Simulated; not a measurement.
# PrO2, PBEsol +U with spin-orbit coupling: a self-consistent calculation at fixed positions

Program: an electronic-structure code (development build), plane waves with its own PAW datasets. The cell is a known structure type with other elements put in, at an estimated volume. It was generated, and needn't be a real material.

## Input

Lengths are in Å, energies in eV and positions fractional. Keys for the starting density, mixing and convergence are left out.

```yaml
crystal:
  lattice:
    - [0.0, 2.71649929, 2.71649929]
    - [2.71649929, 0.0, 2.71649929]
    - [2.71649929, 2.71649929, 0.0]
  atoms:
    - { symbol: Pr, position: [0.0, 0.0, 0.0] }
    - { symbol: O, position: [0.25, 0.25, 0.25] }
    - { symbol: O, position: [0.75, 0.75, 0.75] }
kpoints:
  mp_grid: { grid: [6, 6, 6], shift: [0.0, 0.0, 0.0] }
magnetization:
  noncollinear: true
  spin_orbit: true
scf:
  occupations: { method: fermi_dirac }
hamiltonian:
  pseudopotentials: { kind: paw_fr }
  xc: pbesol
  hubbard:
    projectors: all-electron-ortho-atomic
    sites: [{ species: Pr, l: f, u: 6.61, j: 0.9 }]
basis:
  ecutwfc: 420
```

## Result

- Free energy: -7970.9773 eV per cell, -2656.9924 eV per atom (its zero depends on the PAW datasets)
- Energy extrapolated to zero smearing: -7970.9397 eV per cell
- Valence electrons: 25
- k-points at the start of the run: 112 (the crystal's symmetry wasn't imposed)
- Spin: spinor wavefunctions, with every site's spin moment under 0.01 μB

Electrons near each atom are the smooth valence density's integral over a sphere (radii in Å: Pr 1.40, O 0.95). The spheres may overlap, only waves up to 11 Å⁻¹ are summed, and the values aren't ionic charges.

| Atom | Electrons |
|---|---|
| Pr 1 | 10.48 |
| O 2 | 5.65 |
| O 3 | 5.65 |

Eigenvalues of the Hubbard occupation matrices (spin and orbital together):

- Pr 1 4f: 0.02 0.02 0.02 0.02 0.02 0.02 0.02 0.02 0.03 0.03 0.10 0.10 0.78 0.78

Long-wave Fourier components of the smooth valence density, as its integral over the cell times exp(-iG·r), in electrons:

| h k l | d, Å | Re | Im |
|---|---|---|---|
| 0 0 1 | 3.137 | 5.90 | 0.00 |
| 0 1 0 | 3.137 | 5.90 | 0.00 |
| 1 0 0 | 3.137 | 5.90 | 0.00 |
| 1 1 1 | 3.137 | 5.90 | 0.00 |
| 0 1 1 | 2.716 | -3.69 | 0.00 |
| 1 0 1 | 2.716 | -3.69 | 0.00 |
| 1 1 0 | 2.716 | -3.69 | 0.00 |
| 0 1 -1 | 1.921 | 7.69 | 0.00 |
| 1 0 -1 | 1.921 | 7.69 | 0.00 |
| 1 1 2 | 1.921 | 7.69 | 0.00 |
| 1 2 1 | 1.921 | 7.69 | 0.00 |
| 1 -1 0 | 1.921 | 7.69 | 0.00 |
| 2 1 1 | 1.921 | 7.69 | 0.00 |
| 0 1 2 | 1.638 | 0.95 | 0.00 |

A later search on this cell and these settings reached a state 502 meV per atom lower, so the state above isn't the ground state. An open f shell has many self-consistent states, and a run often ends in a higher one.
